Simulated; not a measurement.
# GeCa4, HSE06: a self-consistent calculation at fixed positions

Program: an electronic-structure code (development build), plane waves with its own PAW datasets. The cell is a crystal's, with a point defect. It was generated, and needn't be a real material.

## Input

Lengths are in Å, energies in eV and positions fractional. Keys for the starting density, mixing and convergence are left out.

```yaml
crystal:
  lattice:
    - [2.885604, 4.796667, -0.043218]
    - [-2.748883, 4.717731, 0.121968]
    - [-0.215099, 0.059204, 7.309939]
  atoms:
    - { symbol: Ge, position: [0.698028, 0.620905, 0.785584] }
    - { symbol: Ca, position: [0.977942, 0.026478, 0.020195] }
    - { symbol: Ca, position: [0.031603, 0.931821, 0.548375] }
    - { symbol: Ca, position: [0.365599, 0.392817, 0.769774] }
    - { symbol: Ca, position: [0.660643, 0.652748, 0.283885] }
kpoints:
  mp_grid: { grid: [2, 2, 2], shift: [0, 0, 0] }
magnetization:
  spin_polarized: false
scf:
  occupations: { method: fermi_dirac, width: 0.0175 }
hamiltonian:
  pseudopotentials: { kind: paw }
  xc: hse06
basis:
  ecutwfc: 420
```

## Result

The hybrid ran on the mesh above. Its free energy and density were then corrected to a 4×4×3 mesh, by adding the change that a PBE run showed between the two meshes.

- Free energy: -11565.9919 eV per cell, -2313.1984 eV per atom (its zero depends on the PAW datasets)
- Valence electrons: 54
- k-points at the start of the run: 8
- Spin: not polarised

Electrons near each atom are the smooth valence density's integral over a sphere (radii in Å: Ge 1.40, Ca 1.40). The spheres may overlap, only waves up to 11 Å⁻¹ are summed, and the values aren't ionic charges.

| Atom | Electrons |
|---|---|
| Ge 1 | 12.75 |
| Ca 2 | 8.32 |
| Ca 3 | 8.34 |
| Ca 4 | 8.44 |
| Ca 5 | 8.26 |

Long-wave Fourier components of the smooth valence density, as its integral over the cell times exp(-iG·r), in electrons:

| h k l | d, Å | Re | Im |
|---|---|---|---|
| 0 0 1 | 7.300 | 2.43 | 14.3 |
| 1 0 0 | 4.905 | 1.94 | 11.7 |
| 0 1 0 | 4.781 | -4.71 | 11.5 |
| 1 1 0 | 4.755 | 7.24 | -8.67 |
| 1 0 -1 | 4.153 | -1.03 | 6.22 |
| 0 1 1 | 4.112 | 0.04 | -12.4 |
| 1 1 1 | 4.017 | -3.27 | -2.29 |
| 1 0 1 | 3.994 | 0.35 | -0.57 |
| 1 1 -1 | 3.953 | 3.14 | -1.25 |
| 0 1 -1 | 3.896 | -1.71 | 4.75 |
| 0 0 2 | 3.650 | -10.6 | 3.76 |
| 1 0 -2 | 2.989 | 23.9 | -0.65 |
| 0 1 2 | 2.987 | 20.0 | -15.3 |
| 1 1 2 | 2.920 | 19.8 | 0.96 |

This state isn't known to be the ground state.
